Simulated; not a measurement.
# Co2ScSn, r2SCAN with spin-orbit coupling: a self-consistent calculation at fixed positions

Program: an electronic-structure code (development build), plane waves with its own PAW datasets. The cell is strained, with displaced atoms. It was generated, and needn't be a real material.

## Input

Lengths are in Å, energies in eV and positions fractional. Keys for the starting density, mixing and convergence are left out.

```yaml
crystal:
  lattice:
    - [0.007351, 3.072132, 3.071401]
    - [3.067994, -0.001441, 3.080194]
    - [3.063995, 3.076925, 0.002558]
  atoms:
    - { symbol: Co, position: [0.269524, 0.257565, 0.317809] }
    - { symbol: Co, position: [0.774904, 0.789088, 0.668765] }
    - { symbol: Sc, position: [0.566534, 0.513048, 0.455057] }
    - { symbol: Sn, position: [0.029609, 0.972679, 0.955284] }
kpoints:
  mp_grid: { grid: [5, 5, 5], shift: [0.0, 0.0, 0.0] }
magnetization:
  noncollinear: true
  spin_orbit: true
scf:
  occupations: { method: fermi_dirac }
hamiltonian:
  pseudopotentials: { kind: paw_fr }
  xc: r2scan
basis:
  ecutwfc: 500
```

## Result

- Free energy: -18428.6333 eV per cell, -4607.1583 eV per atom (its zero depends on the PAW datasets)
- Energy extrapolated to zero smearing: -18428.5738 eV per cell
- Valence electrons: 59
- k-points at the start of the run: 63
- Spin: spinor wavefunctions, with every site's spin moment under 0.01 μB

Electrons near each atom are the smooth valence density's integral over a sphere (radii in Å: Co 1.39, Sc 1.40, Sn 1.40). The spheres may overlap, only waves up to 11 Å⁻¹ are summed, and the values aren't ionic charges.

| Atom | Electrons |
|---|---|
| Co 1 | 17.03 |
| Co 2 | 16.91 |
| Sc 3 | 9.96 |
| Sn 4 | 12.74 |

Long-wave Fourier components of the smooth valence density, as the integral over the cell of the density times exp(-iG·r), in electrons:

| h k l | d, Å | Re | Im |
|---|---|---|---|
| 0 1 0 | 3.551 | 4.66 | 1.78 |
| 1 1 1 | 3.549 | 11.1 | 1.73 |
| 0 0 1 | 3.545 | -10.5 | 0.03 |
| 1 0 0 | 3.538 | 3.01 | 1.16 |
| 1 0 1 | 3.075 | -8.22 | 2.16 |
| 1 1 0 | 3.075 | -10.4 | 3.95 |
| 0 1 1 | 3.062 | -9.92 | 7.47 |
| 0 1 -1 | 2.176 | 27.0 | -5.49 |
| 1 2 1 | 2.174 | 27.9 | -6.42 |
| 2 1 1 | 2.172 | 27.3 | -9.42 |
| 1 1 2 | 2.171 | 23.1 | 0.49 |
| 1 -1 0 | 2.169 | 30.1 | -3.35 |
| 1 0 -1 | 2.166 | 26.4 | -8.76 |
| 1 2 0 | 1.856 | -1.89 | 4.35 |

A later search on this cell and these settings reached a lower state, so the state above isn't the ground state.
